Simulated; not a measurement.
# Ir4Sm2, r2SCAN: a self-consistent calculation at fixed positions

Program: an electronic-structure code (development build), plane waves with its own PAW datasets. The cell is a known structure type with other elements put in, at an estimated volume. It was generated, and needn't be a real material.

## Input

Lengths are in Å, energies in eV and positions fractional. Keys for the starting density, mixing and convergence are left out.

```yaml
crystal:
  lattice:
    - [0.0, 3.874882, 3.874882]
    - [3.874882, 0.0, 3.874882]
    - [3.874882, 3.874882, 0.0]
  atoms:
    - { symbol: Ir, position: [0.625, 0.625, 0.625] }
    - { symbol: Ir, position: [0.125, 0.625, 0.625] }
    - { symbol: Ir, position: [0.625, 0.625, 0.125] }
    - { symbol: Ir, position: [0.625, 0.125, 0.625] }
    - { symbol: Sm, position: [0.0, 0.0, 0.0] }
    - { symbol: Sm, position: [0.25, 0.25, 0.25] }
kpoints:
  mp_grid: { grid: [4, 4, 4], shift: [0.0, 0.0, 0.0] }
magnetization:
  spin_polarized: false
scf:
  occupations: { method: fermi_dirac }
  lower_state_search: standard
hamiltonian:
  pseudopotentials: { kind: paw }
  xc: r2scan
basis:
  ecutwfc: 500
```

## Result

- Free energy: -64305.5097 eV per cell, -10717.5850 eV per atom (its zero depends on the PAW datasets)
- Energy extrapolated to zero smearing: -64305.2827 eV per cell
- Valence electrons: 100
- k-points at the start of the run: 36 (the crystal's symmetry wasn't imposed)
- Spin: not polarised

Electrons near each atom are the smooth valence density's integral over a sphere (radii in Å: Ir 1.40, Sm 1.40). The spheres may overlap, only waves up to 11 Å⁻¹ are summed, and the values aren't ionic charges.

| Atom | Electrons |
|---|---|
| Ir 1 | 15.99 |
| Ir 2 | 15.99 |
| Ir 3 | 15.99 |
| Ir 4 | 16.00 |
| Sm 5 | 13.73 |
| Sm 6 | 13.73 |

Long-wave Fourier components of the smooth valence density, as its integral over the cell times exp(-iG·r), in electrons:

| h k l | d, Å | Re | Im |
|---|---|---|---|
| 0 0 1 | 4.474 | -7.04 | 7.04 |
| 0 1 0 | 4.474 | -7.04 | 7.04 |
| 1 0 0 | 4.474 | -7.04 | 7.04 |
| 1 1 1 | 4.474 | -7.04 | -7.04 |
| 0 1 -1 | 2.740 | 15.5 | 0.00 |
| 1 0 -1 | 2.740 | 15.5 | 0.00 |
| 1 1 2 | 2.740 | 15.5 | 0.00 |
| 1 2 1 | 2.740 | 15.6 | 0.00 |
| 1 -1 0 | 2.740 | 15.5 | 0.00 |
| 2 1 1 | 2.740 | 15.5 | 0.00 |
| 0 1 2 | 2.337 | 16.9 | 16.9 |
| 0 2 1 | 2.337 | 16.9 | 16.9 |
| 1 0 2 | 2.337 | 16.9 | 16.9 |
| 1 1 -1 | 2.337 | 16.9 | -16.9 |

This state isn't known to be the ground state.
